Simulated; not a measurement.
# Si2Tm, r2SCAN: a self-consistent calculation at fixed positions

Program: an electronic-structure code (development build), plane waves with its own PAW datasets. The cell is strained, with displaced atoms. It was generated, and needn't be a real material.

## Input

Lengths are in Å, energies in eV and positions fractional. Keys for the starting density, mixing and convergence are left out.

```yaml
crystal:
  lattice:
    - [3.647885, -0.007601, 0.046775]
    - [-1.830526, 3.2272, -0.082924]
    - [0.050631, -0.074415, 4.008169]
  atoms:
    - { symbol: Si, position: [0.32773, 0.67339, 0.522843] }
    - { symbol: Si, position: [0.669376, 0.302676, 0.516407] }
    - { symbol: Tm, position: [0.000973, 0.999284, 0.999355] }
kpoints:
  mp_grid: { grid: [6, 6, 5], shift: [0.0, 0.0, 0.5] }
magnetization:
  spin_polarized: false
scf:
  occupations: { method: fermi_dirac }
  lower_state_search: standard
hamiltonian:
  pseudopotentials: { kind: paw }
  xc: r2scan
basis:
  ecutwfc: 500
```

## Result

- Free energy: -14200.7489 eV per cell, -4733.5830 eV per atom (its zero depends on the PAW datasets)
- Energy extrapolated to zero smearing: -14200.6281 eV per cell
- Valence electrons: 31
- k-points at the start of the run: 92
- Spin: not polarised

Electrons near each atom are the smooth valence density's integral over a sphere (radii in Å: Si 1.40, Tm 1.40). The spheres may overlap, only waves up to 11 Å⁻¹ are summed, and the values aren't ionic charges.

| Atom | Electrons |
|---|---|
| Si 1 | 4.26 |
| Si 2 | 4.25 |
| Tm 3 | 21.17 |

Long-wave Fourier components of the smooth valence density, as its integral over the cell times exp(-iG·r), in electrons:

| h k l | d, Å | Re | Im |
|---|---|---|---|
| 0 0 1 | 4.005 | 14.2 | 0.59 |
| 0 1 0 | 3.222 | 15.4 | -0.01 |
| 1 -1 0 | 3.179 | 14.6 | -0.06 |
| 1 0 0 | 3.169 | 15.0 | -0.11 |
| 0 1 -1 | 2.557 | 14.7 | 0.10 |
| 1 -1 1 | 2.540 | 15.0 | -0.24 |
| 1 0 1 | 2.490 | 14.5 | -0.09 |
| 1 0 -1 | 2.481 | 14.4 | -0.08 |
| 0 1 1 | 2.466 | 14.2 | 0.11 |
| 1 -1 -1 | 2.442 | 14.4 | -0.17 |
| 0 0 2 | 2.003 | 11.7 | 0.06 |
| 1 -2 0 | 1.853 | 10.5 | -0.13 |
| 1 1 0 | 1.848 | 10.4 | -0.04 |
| 2 -1 0 | 1.823 | 10.3 | -0.16 |

This state isn't known to be the ground state.
